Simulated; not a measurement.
# Sn2Ca6N4C2, PBE: a self-consistent calculation at fixed positions

Program: an electronic-structure code (development build), plane waves with its own PAW datasets. The cell is disordered. It was generated, and needn't be a real material.

## Input

Lengths are in Å, energies in eV and positions fractional. Keys for the starting density, mixing and convergence are left out.

```yaml
crystal:
  lattice:
    - [7.065839, 1.000955, -0.879417]
    - [-0.892204, 7.517393, 0.305044]
    - [-0.592818, 0.322152, 6.883832]
  atoms:
    - { symbol: Sn, position: [0.427636, 0.586192, 0.505838] }
    - { symbol: Sn, position: [0.819406, 0.372116, 0.181901] }
    - { symbol: Ca, position: [0.142507, 0.930337, 0.377662] }
    - { symbol: Ca, position: [0.420901, 0.321451, 0.896463] }
    - { symbol: Ca, position: [0.564035, 0.902304, 0.787242] }
    - { symbol: Ca, position: [0.780409, 0.292333, 0.640064] }
    - { symbol: Ca, position: [0.180909, 0.70541, 0.961927] }
    - { symbol: Ca, position: [0.609206, 0.999636, 0.286737] }
    - { symbol: "N", position: [0.924156, 0.621963, 0.533207] }
    - { symbol: "N", position: [0.649344, 0.636173, 0.269649] }
    - { symbol: "N", position: [0.126751, 0.33473, 0.086805] }
    - { symbol: "N", position: [0.13735, 0.141612, 0.678183] }
    - { symbol: C, position: [0.848509, 0.75074, 0.111557] }
    - { symbol: C, position: [0.14545, 0.076181, 0.986852] }
kpoints:
  mp_grid: { grid: [3, 3, 3], shift: [0.0, 0.0, 0.5] }
magnetization:
  spin_polarized: false
scf:
  occupations: { method: fermi_dirac }
  lower_state_search: "off"
hamiltonian:
  pseudopotentials: { kind: paw }
  xc: pbe
basis:
  ecutwfc: 420
```

## Result

- Free energy: -24971.9352 eV per cell, -1783.7097 eV per atom (its zero depends on the PAW datasets)
- Energy extrapolated to zero smearing: -24971.7435 eV per cell
- Valence electrons: 116
- k-points at the start of the run: 14
- Spin: not polarised

Electrons near each atom are the smooth valence density's integral over a sphere (radii in Å: Sn 1.40, Ca 1.40, N 1.02, C 1.06). The spheres may overlap, only waves up to 11 Å⁻¹ are summed, and the values aren't ionic charges.

| Atom | Electrons |
|---|---|
| Sn 1 | 12.12 |
| Sn 2 | 12.05 |
| Ca 3 | 8.34 |
| Ca 4 | 8.42 |
| Ca 5 | 8.37 |
| Ca 6 | 8.36 |
| Ca 7 | 8.29 |
| Ca 8 | 8.38 |
| N 9 | 4.23 |
| N 10 | 4.35 |
| N 11 | 4.37 |
| N 12 | 4.35 |
| C 13 | 3.14 |
| C 14 | 3.10 |

Long-wave Fourier components of the smooth valence density, as its integral over the cell times exp(-iG·r), in electrons:

| h k l | d, Å | Re | Im |
|---|---|---|---|
| 0 1 0 | 7.536 | -6.91 | -0.69 |
| 1 0 0 | 7.041 | -5.16 | 3.44 |
| 0 0 1 | 6.742 | -0.63 | -6.76 |
| 1 0 -1 | 5.451 | -5.15 | 2.60 |
| 0 1 1 | 5.300 | 5.86 | -5.83 |
| 1 1 0 | 5.244 | 8.59 | -12.2 |
| 1 -1 0 | 5.051 | -7.24 | -0.05 |
| 0 1 -1 | 4.788 | -3.64 | -10.6 |
| 1 -1 -1 | 4.533 | 1.41 | -7.98 |
| 1 0 1 | 4.442 | 17.1 | -12.6 |
| 1 1 -1 | 4.309 | -5.71 | 8.41 |
| 1 1 1 | 3.988 | -20.1 | 8.56 |
| 0 2 0 | 3.768 | -2.63 | 7.12 |
| 1 -1 1 | 3.683 | -7.70 | -0.37 |

This state isn't known to be the ground state.
